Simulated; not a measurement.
# PtCoF6, r2SCAN: a self-consistent calculation at fixed positions

Program: an electronic-structure code (development build), plane waves with its own PAW datasets. The cell is strained, with displaced atoms. It was generated, and needn't be a real material.

## Input

Lengths are in Å, energies in eV and positions fractional. Keys for the starting density, mixing and convergence are left out.

```yaml
crystal:
  lattice:
    - [4.878274, -0.026065, 0.128072]
    - [-2.461711, 4.163867, -0.130777]
    - [0.13296, -2.838171, 4.613749]
  atoms:
    - { symbol: Pt, position: [0.99353, 0.984159, 0.990344] }
    - { symbol: Co, position: [0.50201, 0.004616, 0.506692] }
    - { symbol: F, position: [0.234401, 0.891484, 0.754819] }
    - { symbol: F, position: [0.865844, 0.110117, 0.749128] }
    - { symbol: F, position: [0.620741, 0.488226, 0.742889] }
    - { symbol: F, position: [0.769635, 0.128396, 0.237826] }
    - { symbol: F, position: [0.119053, 0.888593, 0.2663] }
    - { symbol: F, position: [0.366742, 0.511505, 0.248187] }
kpoints:
  mp_grid: { grid: [5, 5, 4], shift: [0.0, 0.5, 0.5] }
magnetization:
  spin_polarized: true
scf:
  occupations: { method: cold, width: 0.2479 }
hamiltonian:
  pseudopotentials: { kind: paw }
  xc: r2scan
basis:
  ecutwfc: 500
```

## Result

- Free energy: -22522.3544 eV per cell, -2815.2943 eV per atom (its zero depends on the PAW datasets)
- Energy extrapolated to zero smearing: -22522.3544 eV per cell
- Valence electrons: 77
- k-points at the start of the run: 50
- Spin: collinear
- Total spin moment of the cell: about 3.0 μB

Electrons near each atom are the smooth valence density's integral over a sphere (radii in Å: Pt 1.40, Co 1.39, F 0.96). The spheres may overlap, only waves up to 11 Å⁻¹ are summed, and the values aren't ionic charges. The spin moments are the program's own, from other spheres that don't overlap.

| Atom | Electrons | Spin moment, μB |
|---|---|---|
| Pt 1 | 18.40 | 0.03 |
| Co 2 | 17.42 | 2.45 |
| F 3 | 6.96 | 0.04 |
| F 4 | 6.79 | 0.03 |
| F 5 | 6.87 | 0.05 |
| F 6 | 6.89 | 0.04 |
| F 7 | 6.76 | 0.03 |
| F 8 | 6.82 | 0.05 |

Long-wave Fourier components of the smooth valence density, as the integral over the cell of the density times exp(-iG·r), in electrons:

| h k l | d, Å | Re | Im |
|---|---|---|---|
| 0 0 1 | 4.563 | -0.79 | 1.43 |
| 1 0 0 | 4.034 | 0.53 | 0.75 |
| 0 1 -1 | 4.006 | -1.21 | -0.85 |
| 1 -1 0 | 3.965 | 0.64 | -0.99 |
| 1 -1 1 | 3.693 | 32.0 | 0.99 |
| 1 0 -1 | 3.526 | 30.0 | 1.43 |
| 0 1 0 | 3.500 | 31.0 | 0.30 |
| 1 0 1 | 2.687 | 16.6 | -0.04 |
| 0 1 -2 | 2.681 | 17.7 | -0.11 |
| 1 -1 -1 | 2.582 | 14.3 | 0.17 |
| 2 -1 0 | 2.437 | 5.99 | -0.91 |
| 1 -2 1 | 2.416 | 5.72 | -1.06 |
| 1 1 -1 | 2.396 | 7.59 | 1.21 |
| 1 -1 2 | 2.363 | -2.26 | 1.28 |

This state isn't known to be the ground state.
